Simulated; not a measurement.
# Sr, PBE: a self-consistent calculation at fixed positions

Program: an electronic-structure code (development build), plane waves with its own PAW datasets. The system is an isolated atom, molecule or cluster in a periodic box.

## Input

Lengths are in Å, energies in eV and positions fractional. Keys for the starting density, mixing and convergence are left out.

```yaml
crystal:
  lattice:
    - [7.186698, 0.0, 0.0]
    - [0.0, 6.060782, 0.0]
    - [0.0, 0.0, 8.371796]
  atoms:
    - { symbol: Sr, position: [0.997445, 0.078687, 0.539198] }
kpoints:
  mp_grid: { grid: [1, 1, 1], shift: [0.0, 0.0, 0.0] }
magnetization:
  spin_polarized: false
scf:
  occupations: { method: fermi_dirac }
  lower_state_search: "off"
hamiltonian:
  pseudopotentials: { kind: paw }
  xc: pbe
basis:
  ecutwfc: 420
```

## Result

- Free energy: -3543.5712 eV per cell, -3543.5712 eV per atom (its zero depends on the PAW datasets)
- Energy extrapolated to zero smearing: -3543.5712 eV per cell
- Valence electrons: 10
- k-points at the start of the run: 1
- Spin: not polarised

Electrons near each atom are the smooth valence density's integral over a sphere (radii in Å: Sr 1.40). The spheres may overlap, only waves up to 11 Å⁻¹ are summed, and the values aren't ionic charges.

| Atom | Electrons |
|---|---|
| Sr 1 | 7.84 |

Long-wave Fourier components of the smooth valence density, as its integral over the cell times exp(-iG·r), in electrons:

| h k l | d, Å | Re | Im |
|---|---|---|---|
| 0 0 1 | 8.372 | -8.33 | 2.09 |
| 1 0 0 | 7.187 | 8.09 | 0.13 |
| 0 1 0 | 6.061 | 6.50 | -3.50 |
| 1 0 1 | 5.453 | -7.05 | 1.65 |
| 1 0 -1 | 5.453 | -6.99 | -1.88 |
| 0 1 1 | 4.909 | -4.96 | 4.53 |
| 0 1 -1 | 4.909 | -6.51 | 1.65 |
| 1 1 0 | 4.633 | 5.75 | -2.98 |
| 1 -1 0 | 4.633 | 5.65 | 3.17 |
| 0 0 2 | 4.186 | 5.53 | -2.97 |
| 1 1 1 | 4.054 | -4.47 | 3.96 |
| 1 1 -1 | 4.054 | -5.82 | 1.37 |
| 1 -1 1 | 4.054 | -5.77 | -1.56 |
| 1 -1 -1 | 4.054 | -4.34 | -4.10 |

This state isn't known to be the ground state.
